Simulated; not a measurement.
# P4Nb4Zr4, a composed functional: a self-consistent calculation at fixed positions

Program: an electronic-structure code (development build), plane waves with its own PAW datasets. The cell is strained, with displaced atoms. It was generated, and needn't be a real material.

## Input

Lengths are in Å, energies in eV and positions fractional. Keys for the starting density, mixing and convergence are left out.

```yaml
crystal:
  lattice:
    - [6.972379, -0.025045, 0.051613]
    - [-0.012986, 3.579034, -0.00125]
    - [0.062488, -0.002919, 8.337058]
  atoms:
    - { symbol: P, position: [0.246842, 0.180086, 0.652716] }
    - { symbol: P, position: [0.228964, 0.79117, 0.149107] }
    - { symbol: P, position: [0.759662, 0.247629, 0.85579] }
    - { symbol: P, position: [0.760635, 0.773433, 0.349736] }
    - { symbol: Nb, position: [0.175771, 0.267787, 0.939792] }
    - { symbol: Nb, position: [0.347775, 0.781285, 0.433443] }
    - { symbol: Nb, position: [0.633936, 0.215176, 0.555755] }
    - { symbol: Nb, position: [0.852387, 0.730931, 0.063305] }
    - { symbol: Zr, position: [0.045512, 0.273016, 0.33534] }
    - { symbol: Zr, position: [0.47851, 0.75245, 0.836144] }
    - { symbol: Zr, position: [0.491844, 0.240274, 0.171367] }
    - { symbol: Zr, position: [0.962117, 0.751516, 0.659526] }
kpoints:
  mp_grid: { grid: [3, 5, 2], shift: [0.0, 0.0, 0.5] }
magnetization:
  spin_polarized: false
scf:
  occupations: { method: fermi_dirac }
  lower_state_search: "off"
hamiltonian:
  pseudopotentials: { kind: paw }
  xc: { exchange: r2scan, correlation: pbesol }
basis:
  ecutwfc: 500
```

## Result

- Free energy: -38149.1929 eV per cell, -3179.0994 eV per atom (its zero depends on the PAW datasets)
- Energy extrapolated to zero smearing: -38149.1148 eV per cell
- Valence electrons: 120
- k-points at the start of the run: 15
- Spin: not polarised

Electrons near each atom are the smooth valence density's integral over a sphere (radii in Å: P 1.39, Nb 1.40, Zr 1.40). The spheres may overlap, only waves up to 11 Å⁻¹ are summed, and the values aren't ionic charges.

| Atom | Electrons |
|---|---|
| P 1 | 5.09 |
| P 2 | 5.26 |
| P 3 | 4.95 |
| P 4 | 4.96 |
| Nb 5 | 11.56 |
| Nb 6 | 11.60 |
| Nb 7 | 11.44 |
| Nb 8 | 11.40 |
| Zr 9 | 10.18 |
| Zr 10 | 10.14 |
| Zr 11 | 10.18 |
| Zr 12 | 10.09 |

Long-wave Fourier components of the smooth valence density, as its integral over the cell times exp(-iG·r), in electrons:

| h k l | d, Å | Re | Im |
|---|---|---|---|
| 0 0 1 | 8.336 | -0.45 | -1.46 |
| 1 0 0 | 6.972 | -1.66 | -4.29 |
| 1 0 1 | 5.388 | 0.79 | -1.91 |
| 1 0 -1 | 5.309 | 6.41 | -0.38 |
| 0 0 2 | 4.168 | 7.13 | 0.92 |
| 1 0 2 | 3.601 | 12.5 | -1.04 |
| 0 1 0 | 3.579 | 3.28 | 0.22 |
| 1 0 -2 | 3.554 | -13.3 | 2.16 |
| 2 0 0 | 3.486 | 5.67 | 2.77 |
| 0 1 -1 | 3.289 | 0.44 | -0.82 |
| 0 1 1 | 3.288 | -8.86 | 0.55 |
| 2 0 1 | 3.233 | 1.01 | 2.37 |
| 2 0 -1 | 3.199 | -6.13 | 2.96 |
| 1 -1 0 | 3.193 | -0.22 | -2.96 |

This state isn't known to be the ground state.
